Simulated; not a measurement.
# C3H7, r2SCAN: a self-consistent calculation at fixed positions

Program: an electronic-structure code (development build), plane waves with its own PAW datasets. The system is an isolated atom, molecule or cluster in a periodic box.

## Input

Lengths are in Å, energies in eV and positions fractional. Keys for the starting density, mixing and convergence are left out.

```yaml
crystal:
  lattice:
    - [11.208905, 0.0, 0.0]
    - [0.0, 10.403537, 0.0]
    - [0.0, 0.0, 10.404478]
  atoms:
    - { symbol: C, position: [0.619756849, 0.554379765, 0.465388765] }
    - { symbol: C, position: [0.503760252, 0.545183065, 0.53800427] }
    - { symbol: C, position: [0.416955951, 0.459017884, 0.462327924], spin: 1.0 }
    - { symbol: H, position: [0.672983341, 0.627138086, 0.512606487] }
    - { symbol: H, position: [0.66870806, 0.460669354, 0.476704018] }
    - { symbol: H, position: [0.606054352, 0.571691889, 0.368388362] }
    - { symbol: H, position: [0.515566408, 0.506836447, 0.631611638] }
    - { symbol: H, position: [0.465603247, 0.639271831, 0.544250287] }
    - { symbol: H, position: [0.438513992, 0.360728169, 0.478092209] }
    - { symbol: H, position: [0.327016659, 0.478273736, 0.494347017] }
kpoints:
  mp_grid: { grid: [1, 1, 1], shift: [0.0, 0.0, 0.0] }
magnetization:
  spin_polarized: true
scf:
  occupations: { method: gaussian, width: 0.1587 }
hamiltonian:
  pseudopotentials: { kind: paw }
  xc: r2scan
basis:
  ecutwfc: 500
```

## Result

- Free energy: -866.0659 eV per cell, -86.6066 eV per atom (its zero depends on the PAW datasets)
- Energy extrapolated to zero smearing: -866.0659 eV per cell
- Valence electrons: 19
- k-points at the start of the run: 1
- Spin: collinear
- Total spin moment of the cell: about 1.0 μB

Electrons near each atom are the smooth valence density's integral over a sphere (radii in Å: C 1.06, H 0.66). The spheres may overlap, only waves up to 11 Å⁻¹ are summed, and the values aren't ionic charges. The spin moments are the program's own, from other spheres that don't overlap.

| Atom | Electrons | Spin moment, μB |
|---|---|---|
| C 1 | 4.70 | 0.01 |
| C 2 | 4.73 | 0.00 |
| C 3 | 4.26 | 0.17 |
| H 4 | 0.90 | 0.00 |
| H 5 | 0.84 | 0.00 |
| H 6 | 0.95 | 0.00 |
| H 7 | 0.92 | 0.02 |
| H 8 | 0.92 | 0.00 |
| H 9 | 0.91 | 0.00 |
| H 10 | 0.89 | 0.00 |

Long-wave Fourier components of the smooth valence density, as its integral over the cell times exp(-iG·r), in electrons:

| h k l | d, Å | Re | Im |
|---|---|---|---|
| 1 0 0 | 11.209 | -14.9 | 1.75 |
| 0 0 1 | 10.405 | -17.2 | -0.86 |
| 0 1 0 | 10.403 | -16.6 | 2.16 |
| 1 0 1 | 7.626 | 13.9 | -1.21 |
| 1 0 -1 | 7.626 | 13.0 | -1.76 |
| 1 1 0 | 7.625 | 10.8 | -3.14 |
| 1 -1 0 | 7.625 | 15.3 | 0.18 |
| 0 1 1 | 7.357 | 14.7 | -1.13 |
| 0 1 -1 | 7.357 | 15.4 | -2.65 |
| 1 1 1 | 6.150 | -9.77 | 2.92 |
| 1 1 -1 | 6.150 | -9.70 | 2.45 |
| 1 -1 1 | 6.150 | -14.6 | -0.89 |
| 1 -1 -1 | 6.150 | -13.0 | 0.50 |
| 2 0 0 | 5.604 | 6.39 | -1.39 |

This state isn't known to be the ground state.
